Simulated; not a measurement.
# Ir2Ti2, a composed functional: a self-consistent calculation at fixed positions

Program: an electronic-structure code (development build), plane waves with its own PAW datasets. The cell is strained, with displaced atoms. It was generated, and needn't be a real material.

## Input

Lengths are in Å, energies in eV and positions fractional. Keys for the starting density, mixing and convergence are left out.

```yaml
crystal:
  lattice:
    - [2.889565, -0.011198, -3.384197]
    - [0.012792, 2.856819, 0.020362]
    - [2.903399, 0.036781, 3.395939]
  atoms:
    - { symbol: Ir, position: [0.069876, 0.000922, 0.017604] }
    - { symbol: Ir, position: [0.49534, 0.017441, 0.531369] }
    - { symbol: Ti, position: [0.98954, 0.537134, 0.549124] }
    - { symbol: Ti, position: [0.498552, 0.54171, 0.01782] }
kpoints:
  mp_grid: { grid: [4, 6, 4], shift: [0.5, 0.0, 0.5] }
magnetization:
  spin_polarized: false
scf:
  occupations: { method: gaussian, width: 0.1795 }
  lower_state_search: "off"
hamiltonian:
  pseudopotentials: { kind: paw }
  xc: { exchange: r2scan, correlation: pbe }
basis:
  ecutwfc: 500
```

## Result

- Free energy: -28904.4901 eV per cell, -7226.1225 eV per atom (its zero depends on the PAW datasets)
- Energy extrapolated to zero smearing: -28904.4622 eV per cell
- Valence electrons: 58
- k-points at the start of the run: 48
- Spin: not polarised

Electrons near each atom are the smooth valence density's integral over a sphere (radii in Å: Ir 1.40, Ti 1.40). The spheres may overlap, only waves up to 11 Å⁻¹ are summed, and the values aren't ionic charges.

| Atom | Electrons |
|---|---|
| Ir 1 | 16.45 |
| Ir 2 | 16.33 |
| Ti 3 | 11.41 |
| Ti 4 | 11.58 |

Long-wave Fourier components of the smooth valence density, as the integral over the cell of the density times exp(-iG·r), in electrons:

| h k l | d, Å | Re | Im |
|---|---|---|---|
| 0 0 1 | 4.413 | 0.55 | 2.93 |
| 1 0 0 | 4.395 | -1.27 | -5.46 |
| 1 0 -1 | 3.390 | 5.96 | -5.06 |
| 1 0 1 | 2.896 | 3.81 | -4.28 |
| 0 1 0 | 2.857 | 5.45 | 2.38 |
| 0 1 1 | 2.416 | -0.14 | 0.53 |
| 1 -1 0 | 2.398 | -0.57 | -4.40 |
| 1 1 0 | 2.393 | -0.79 | -3.13 |
| 0 1 -1 | 2.381 | 0.03 | 1.48 |
| 0 0 2 | 2.206 | 22.4 | -8.34 |
| 1 -1 -1 | 2.200 | 22.0 | 5.13 |
| 2 0 0 | 2.198 | 21.5 | -3.95 |
| 1 1 -1 | 2.169 | 23.1 | -1.40 |
| 1 0 -2 | 2.108 | -0.61 | -1.92 |

This state isn't known to be the ground state.
